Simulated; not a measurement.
# F6Cr2K2, LDA: a self-consistent calculation at fixed positions

Program: an electronic-structure code (development build), plane waves with its own PAW datasets. The cell is strained, with displaced atoms. It was generated, and needn't be a real material.

## Input

Lengths are in Å, energies in eV and positions fractional. Keys for the starting density, mixing and convergence are left out.

```yaml
crystal:
  lattice:
    - [-0.290718, 5.891442, 0.069577]
    - [2.900291, 3.04772, 4.475787]
    - [2.622131, 2.927337, -4.21722]
  atoms:
    - { symbol: F, position: [0.953684, 0.241468, 0.227318] }
    - { symbol: F, position: [0.035991, 0.766186, 0.757554] }
    - { symbol: F, position: [0.478507, 0.236549, 0.773918] }
    - { symbol: F, position: [0.506839, 0.769054, 0.22019] }
    - { symbol: F, position: [0.400566, 0.289931, 0.316475] }
    - { symbol: F, position: [0.562811, 0.711767, 0.715215] }
    - { symbol: Cr, position: [0.513628, 0.488267, 0.508049] }
    - { symbol: K, position: [0.003302, 0.228632, 0.737456] }
    - { symbol: K, position: [0.973207, 0.754273, 0.280371] }
    - { symbol: Cr, position: [0.47806, 0.022227, 0.017173] }
kpoints:
  mp_grid: { grid: [4, 4, 4], shift: [0.0, 0.5, 0.5] }
magnetization:
  spin_polarized: false
scf:
  occupations: { method: fermi_dirac }
  lower_state_search: "off"
hamiltonian:
  pseudopotentials: { kind: paw }
  xc: lda
basis:
  ecutwfc: 420
```

## Result

- Free energy: -14403.9395 eV per cell, -1440.3940 eV per atom (its zero depends on the PAW datasets)
- Energy extrapolated to zero smearing: -14403.6295 eV per cell
- Valence electrons: 88
- k-points at the start of the run: 32
- Spin: not polarised

Electrons near each atom are the smooth valence density's integral over a sphere (radii in Å: F 0.96, Cr 1.40, K 1.40). The spheres may overlap, only waves up to 11 Å⁻¹ are summed, and the values aren't ionic charges.

| Atom | Electrons |
|---|---|
| F 1 | 6.69 |
| F 2 | 6.66 |
| F 3 | 6.67 |
| F 4 | 6.66 |
| F 5 | 6.68 |
| F 6 | 6.68 |
| Cr 7 | 13.54 |
| K 8 | 7.83 |
| K 9 | 7.82 |
| Cr 10 | 13.36 |

Long-wave Fourier components of the smooth valence density, as its integral over the cell times exp(-iG·r), in electrons:

| h k l | d, Å | Re | Im |
|---|---|---|---|
| 0 1 0 | 4.975 | 0.22 | -2.40 |
| 1 1 0 | 4.936 | -1.75 | -0.55 |
| 1 0 1 | 4.817 | 0.30 | -1.62 |
| 0 0 1 | 4.683 | -2.48 | -0.03 |
| 0 1 -1 | 4.338 | 22.2 | 0.34 |
| 1 0 0 | 4.211 | -20.4 | -1.08 |
| 1 1 1 | 4.061 | -20.5 | 1.70 |
| 1 -1 1 | 3.066 | -17.4 | 2.55 |
| 1 2 0 | 3.064 | -17.4 | 0.34 |
| 1 1 -1 | 2.979 | -16.4 | -5.38 |
| 2 1 1 | 2.947 | 21.0 | -0.63 |
| 0 1 1 | 2.900 | 18.7 | -1.36 |
| 1 0 2 | 2.875 | -16.1 | 1.53 |
| 0 2 -1 | 2.659 | -5.03 | -3.25 |

This state isn't known to be the ground state.
